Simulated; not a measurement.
# RbN, Hartree-Fock: a self-consistent calculation at fixed positions

Program: an electronic-structure code (development build), plane waves with its own PAW datasets. The cell is a known structure type with other elements put in, at an estimated volume. It was generated, and needn't be a real material.

## Input

Lengths are in Å, energies in eV and positions fractional. Keys for the starting density, mixing and convergence are left out.

```yaml
crystal:
  lattice:
    - [0.0, 3.013984, 3.013984]
    - [3.013984, 0.0, 3.013984]
    - [3.013984, 3.013984, 0.0]
  atoms:
    - { symbol: Rb, position: [0.0, 0.0, 0.0] }
    - { symbol: "N", position: [0.5, 0.5, 0.5] }
kpoints:
  mp_grid: { grid: [3, 3, 3], shift: [0, 0, 0] }
magnetization:
  spin_polarized: false
scf:
  occupations: { method: fermi_dirac }
hamiltonian:
  pseudopotentials: { kind: paw }
  xc: hf
basis:
  ecutwfc: 420
```

## Result

The hybrid ran on the mesh above. Its free energy and density were then corrected to a 5×5×5 mesh, by adding the change that a PBE run showed between the two meshes.

- Free energy: -3595.1305 eV per cell, -1797.5653 eV per atom (its zero depends on the PAW datasets)
- Valence electrons: 14
- k-points at the start of the run: 4
- Spin: not polarised

Electrons near each atom are the smooth valence density's integral over a sphere (radii in Å: Rb 1.40, N 1.02). The spheres may overlap, only waves up to 11 Å⁻¹ are summed, and the values aren't ionic charges.

| Atom | Electrons |
|---|---|
| Rb 1 | 7.48 |
| N 2 | 4.21 |

Long-wave Fourier components of the smooth valence density, as its integral over the cell times exp(-iG·r), in electrons:

| h k l | d, Å | Re | Im |
|---|---|---|---|
| 0 0 1 | 3.480 | 1.25 | 0.00 |
| 0 1 0 | 3.480 | 1.25 | 0.00 |
| 1 0 0 | 3.480 | 1.25 | 0.00 |
| 1 1 1 | 3.480 | 1.25 | 0.00 |
| 0 1 1 | 3.014 | 7.48 | 0.00 |
| 1 0 1 | 3.014 | 7.48 | 0.00 |
| 1 1 0 | 3.014 | 7.48 | 0.00 |
| 0 1 -1 | 2.131 | 4.25 | 0.00 |
| 1 0 -1 | 2.131 | 4.25 | 0.00 |
| 1 1 2 | 2.131 | 4.25 | 0.00 |
| 1 2 1 | 2.131 | 4.25 | 0.00 |
| 1 -1 0 | 2.131 | 4.25 | 0.00 |
| 2 1 1 | 2.131 | 4.25 | 0.00 |
| 0 1 2 | 1.817 | -0.20 | 0.00 |

A later search on this cell and these settings reached a state 3150 meV per atom lower, so the state above isn't the ground state.
